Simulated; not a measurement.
# F12Zr4, PBE: a self-consistent calculation at fixed positions

Program: an electronic-structure code (development build), plane waves with its own PAW datasets. The cell is a known structure type with other elements put in, at an estimated volume. It was generated, and needn't be a real material.

## Input

Lengths are in Å, energies in eV and positions fractional. Keys for the starting density, mixing and convergence are left out.

```yaml
crystal:
  lattice:
    - [6.160612, 0.0, 0.0]
    - [0.0, 6.516812, 0.0]
    - [0.0, 0.0, 4.07047]
  atoms:
    - { symbol: F, position: [0.0205, 0.25, 0.923] }
    - { symbol: F, position: [0.4795, 0.75, 0.423] }
    - { symbol: F, position: [0.5205, 0.25, 0.577] }
    - { symbol: F, position: [0.9795, 0.75, 0.077] }
    - { symbol: Zr, position: [0.36608, 0.25, 0.06192] }
    - { symbol: Zr, position: [0.13392, 0.75, 0.56192] }
    - { symbol: Zr, position: [0.86608, 0.25, 0.43808] }
    - { symbol: Zr, position: [0.63392, 0.75, 0.93808] }
    - { symbol: F, position: [0.165, 0.066, 0.3906] }
    - { symbol: F, position: [0.335, 0.934, 0.8906] }
    - { symbol: F, position: [0.665, 0.434, 0.1094] }
    - { symbol: F, position: [0.835, 0.566, 0.6094] }
    - { symbol: F, position: [0.835, 0.934, 0.6094] }
    - { symbol: F, position: [0.665, 0.066, 0.1094] }
    - { symbol: F, position: [0.335, 0.566, 0.8906] }
    - { symbol: F, position: [0.165, 0.434, 0.3906] }
kpoints:
  mp_grid: { grid: [3, 3, 5], shift: [0.5, 0.0, 0.5] }
magnetization:
  spin_polarized: false
scf:
  occupations: { method: cold, width: 0.1101 }
  lower_state_search: "off"
hamiltonian:
  pseudopotentials: { kind: paw }
  xc: pbe
basis:
  ecutwfc: 420
```

## Result

- Free energy: -26450.6616 eV per cell, -1653.1664 eV per atom (its zero depends on the PAW datasets)
- Energy extrapolated to zero smearing: -26450.6586 eV per cell
- Valence electrons: 132
- k-points at the start of the run: 12
- Spin: not polarised

Electrons near each atom are the smooth valence density's integral over a sphere (radii in Å: F 0.96, Zr 1.40). The spheres may overlap, only waves up to 11 Å⁻¹ are summed, and the values aren't ionic charges.

| Atom | Electrons |
|---|---|
| F 1 | 6.77 |
| F 2 | 6.77 |
| F 3 | 6.77 |
| F 4 | 6.77 |
| Zr 5 | 10.24 |
| Zr 6 | 10.24 |
| Zr 7 | 10.24 |
| Zr 8 | 10.24 |
| F 9 | 6.80 |
| F 10 | 6.80 |
| F 11 | 6.80 |
| F 12 | 6.80 |
| F 13 | 6.80 |
| F 14 | 6.80 |
| F 15 | 6.80 |
| F 16 | 6.80 |

Long-wave Fourier components of the smooth valence density, as its integral over the cell times exp(-iG·r), in electrons:

| h k l | d, Å | Re | Im |
|---|---|---|---|
| 0 1 1 | 3.452 | -11.3 | 0.00 |
| 0 1 -1 | 3.452 | 11.3 | 0.00 |
| 1 0 1 | 3.396 | -14.3 | 0.00 |
| 1 0 -1 | 3.396 | -14.3 | 0.00 |
| 0 2 0 | 3.258 | -17.9 | 0.00 |
| 2 0 0 | 3.080 | -2.62 | 0.00 |
| 1 1 1 | 3.012 | -7.14 | 0.00 |
| 1 1 -1 | 3.012 | -7.14 | 0.00 |
| 1 -1 1 | 3.012 | 7.14 | 0.00 |
| 1 -1 -1 | 3.012 | 7.14 | 0.00 |
| 2 1 0 | 2.785 | 1.41 | 0.00 |
| 2 -1 0 | 2.785 | -1.41 | 0.00 |
| 2 0 1 | 2.456 | -12.3 | 0.00 |
| 2 0 -1 | 2.456 | 12.3 | 0.00 |

This state isn't known to be the ground state.
